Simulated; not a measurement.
# Si4Zr4Nd4, PBE: a self-consistent calculation at fixed positions

Program: an electronic-structure code (development build), plane waves with its own PAW datasets. The cell is a known structure type with other elements put in, then strained and with its atoms displaced. It was generated, and needn't be a real material.

## Input

Lengths are in Å, energies in eV and positions fractional. Keys for the starting density, mixing and convergence are left out.

```yaml
crystal:
  lattice:
    - [7.182723, -0.121937, -0.025457]
    - [-0.072298, 4.441307, 0.04731]
    - [-0.029177, 0.091453, 8.117452]
  atoms:
    - { symbol: Si, position: [0.759204, 0.257139, 0.624643] }
    - { symbol: Si, position: [0.73825, 0.750605, 0.117344] }
    - { symbol: Si, position: [0.267204, 0.237563, 0.874663] }
    - { symbol: Si, position: [0.242003, 0.731222, 0.38169] }
    - { symbol: Zr, position: [0.001401, 0.228257, 0.184919] }
    - { symbol: Zr, position: [0.474946, 0.744862, 0.686167] }
    - { symbol: Zr, position: [0.513439, 0.255181, 0.309281] }
    - { symbol: Zr, position: [0.985459, 0.753612, 0.823794] }
    - { symbol: Nd, position: [0.153544, 0.241039, 0.555702] }
    - { symbol: Nd, position: [0.371011, 0.739437, 0.052307] }
    - { symbol: Nd, position: [0.653396, 0.251672, 0.932504] }
    - { symbol: Nd, position: [0.8663, 0.709661, 0.420844] }
kpoints:
  mp_grid: { grid: [3, 4, 3], shift: [0.0, 0.0, 0.5] }
magnetization:
  spin_polarized: false
scf:
  occupations: { method: fermi_dirac }
  lower_state_search: "off"
hamiltonian:
  pseudopotentials: { kind: paw }
  xc: pbe
basis:
  ecutwfc: 420
```

## Result

- Free energy: -48598.7905 eV per cell, -4049.8992 eV per atom (its zero depends on the PAW datasets)
- Energy extrapolated to zero smearing: -48597.8373 eV per cell
- Valence electrons: 120
- k-points at the start of the run: 19
- Spin: not polarised

Electrons near each atom are the smooth valence density's integral over a sphere (radii in Å: Si 1.40, Zr 1.40, Nd 1.40). The spheres may overlap, only waves up to 11 Å⁻¹ are summed, and the values aren't ionic charges.

| Atom | Electrons |
|---|---|
| Si 1 | 3.45 |
| Si 2 | 3.62 |
| Si 3 | 3.51 |
| Si 4 | 3.53 |
| Zr 5 | 9.97 |
| Zr 6 | 9.95 |
| Zr 7 | 9.94 |
| Zr 8 | 9.90 |
| Nd 9 | 11.89 |
| Nd 10 | 11.91 |
| Nd 11 | 11.94 |
| Nd 12 | 11.91 |

Long-wave Fourier components of the smooth valence density, as its integral over the cell times exp(-iG·r), in electrons:

| h k l | d, Å | Re | Im |
|---|---|---|---|
| 0 0 1 | 8.116 | 1.48 | -0.71 |
| 1 0 0 | 7.180 | -0.40 | 0.35 |
| 1 0 -1 | 5.395 | -12.4 | 4.44 |
| 1 0 1 | 5.360 | -8.48 | 1.18 |
| 0 1 0 | 4.439 | -2.03 | -0.25 |
| 0 0 2 | 4.058 | 3.86 | 3.27 |
| 0 1 1 | 3.930 | -7.25 | 2.06 |
| 0 1 -1 | 3.859 | 11.0 | 0.51 |
| 1 -1 0 | 3.833 | -0.17 | -1.44 |
| 1 1 0 | 3.721 | 2.00 | -1.80 |
| 2 0 0 | 3.590 | 14.3 | 3.28 |
| 1 0 -2 | 3.543 | 12.7 | -4.16 |
| 1 0 2 | 3.523 | -12.6 | 0.09 |
| 1 -1 -1 | 3.496 | -14.2 | 3.90 |

This state isn't known to be the ground state.
